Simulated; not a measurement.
# TeDyS2, a composed functional +U: a self-consistent calculation at fixed positions

Program: an electronic-structure code (development build), plane waves with its own PAW datasets. The cell is a known structure type with other elements put in, at an estimated volume. It was generated, and needn't be a real material.

## Input

Lengths are in Å, energies in eV and positions fractional. Keys for the starting density, mixing and convergence are left out.

```yaml
crystal:
  lattice:
    - [2.01162772, 3.48423991, 0.0]
    - [-2.01162772, 3.48423991, 0.0]
    - [-2.01162772, 1.16141027, 7.28174639]
  atoms:
    - { symbol: Te, position: [0.0, 0.0, 0.0] }
    - { symbol: Dy, position: [0.5, 0.0, 0.5] }
    - { symbol: S, position: [0.2345, 0.531, 0.7035] }
    - { symbol: S, position: [0.7655, 0.469, 0.2965] }
kpoints:
  mp_grid: { grid: [5, 5, 3], shift: [0.0, 0.5, 0.0] }
magnetization:
  spin_polarized: false
scf:
  occupations: { method: fermi_dirac, width: 0.0716 }
hamiltonian:
  pseudopotentials: { kind: paw }
  xc: { exchange: { slater: 0.27, rpw86: 0.73 }, correlation: pbe }
  hubbard:
    projectors: all-electron-ortho-atomic
    sites: [{ species: Dy, l: f, u_eff: 2.18 }]
basis:
  ecutwfc: 420
```

## Result

- Free energy: -19330.8768 eV per cell, -4832.7192 eV per atom (its zero depends on the PAW datasets)
- Energy extrapolated to zero smearing: -19330.8207 eV per cell
- Valence electrons: 48
- k-points at the start of the run: 38 (the crystal's symmetry wasn't imposed)
- Spin: not polarised

Electrons near each atom are the smooth valence density's integral over a sphere (radii in Å: Te 1.40, Dy 1.40, S 1.32). The spheres may overlap, only waves up to 11 Å⁻¹ are summed, and the values aren't ionic charges.

| Atom | Electrons |
|---|---|
| Te 1 | 13.76 |
| Dy 2 | 17.90 |
| S 3 | 5.27 |
| S 4 | 5.27 |

Eigenvalues of the Hubbard occupation matrices (for one spin):

- Dy 2 4f: 0.01 0.03 0.81 0.97 0.99 0.99 1.00

Long-wave Fourier components of the smooth valence density, as its integral over the cell times exp(-iG·r), in electrons:

| h k l | d, Å | Re | Im |
|---|---|---|---|
| 0 0 1 | 7.282 | -6.78 | 0.00 |
| 0 0 2 | 3.641 | 19.4 | 0.00 |
| 0 1 1 | 3.441 | -2.83 | 0.00 |
| 1 0 0 | 3.441 | -2.82 | 0.00 |
| 1 1 0 | 3.441 | -2.82 | 0.00 |
| 0 1 0 | 3.319 | 17.5 | 0.00 |
| 1 0 -1 | 3.319 | 17.5 | 0.00 |
| 1 1 1 | 3.319 | 17.5 | 0.00 |
| 1 1 -1 | 2.937 | 26.3 | 0.00 |
| 0 1 2 | 2.937 | 26.3 | 0.00 |
| 1 0 1 | 2.937 | 26.3 | 0.00 |
| 0 1 -1 | 2.724 | -1.14 | 0.00 |
| 1 0 -2 | 2.724 | -1.14 | 0.00 |
| 1 1 2 | 2.724 | -1.15 | 0.00 |

This state isn't known to be the ground state.
